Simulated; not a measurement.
# Rb2S2, PBE: a self-consistent calculation at fixed positions

Program: an electronic-structure code (development build), plane waves with its own PAW datasets. The cell is disordered. It was generated, and needn't be a real material.

## Input

Lengths are in Å, energies in eV and positions fractional. Keys for the starting density, mixing and convergence are left out.

```yaml
crystal:
  lattice:
    - [5.483609, -0.904246, -1.688435]
    - [0.57226, 5.611057, 0.029795]
    - [-0.062938, 0.511151, 5.228323]
  atoms:
    - { symbol: Rb, position: [0.675162, 0.768177, 0.295558] }
    - { symbol: Rb, position: [0.129568, 0.295078, 0.193655] }
    - { symbol: S, position: [0.59625, 0.123138, 0.728648] }
    - { symbol: S, position: [0.122242, 0.827492, 0.859574] }
kpoints:
  mp_grid: { grid: [3, 3, 4], shift: [0.0, 0.5, 0.5] }
magnetization:
  spin_polarized: false
scf:
  occupations: { method: fermi_dirac }
  lower_state_search: "off"
hamiltonian:
  pseudopotentials: { kind: paw }
  xc: pbe
basis:
  ecutwfc: 420
```

## Result

- Free energy: -8340.2861 eV per cell, -2085.0715 eV per atom (its zero depends on the PAW datasets)
- Energy extrapolated to zero smearing: -8340.2243 eV per cell
- Valence electrons: 30
- k-points at the start of the run: 18
- Spin: not polarised

Electrons near each atom are the smooth valence density's integral over a sphere (radii in Å: Rb 1.40, S 1.32). The spheres may overlap, only waves up to 11 Å⁻¹ are summed, and the values aren't ionic charges.

| Atom | Electrons |
|---|---|
| Rb 1 | 7.46 |
| Rb 2 | 7.45 |
| S 3 | 4.98 |
| S 4 | 5.00 |

Long-wave Fourier components of the smooth valence density, as the integral over the cell of the density times exp(-iG·r), in electrons:

| h k l | d, Å | Re | Im |
|---|---|---|---|
| 0 1 0 | 5.609 | 4.74 | 1.18 |
| 1 0 0 | 5.509 | 1.06 | 0.48 |
| 0 0 1 | 4.966 | 2.73 | -4.08 |
| 1 0 -1 | 4.441 | 3.75 | -2.88 |
| 1 -1 0 | 3.991 | 2.56 | 3.49 |
| 0 1 1 | 3.888 | 0.37 | 3.81 |
| 1 1 0 | 3.872 | -7.09 | 0.49 |
| 1 -1 -1 | 3.668 | -10.6 | 9.48 |
| 0 1 -1 | 3.569 | -0.28 | -5.23 |
| 1 1 -1 | 3.321 | 9.08 | -9.94 |
| 1 0 1 | 3.223 | 3.99 | -5.47 |
| 1 1 1 | 2.841 | -4.43 | 7.90 |
| 2 0 -1 | 2.809 | 3.01 | -4.96 |
| 0 2 0 | 2.804 | -8.15 | 2.51 |

This state isn't known to be the ground state.
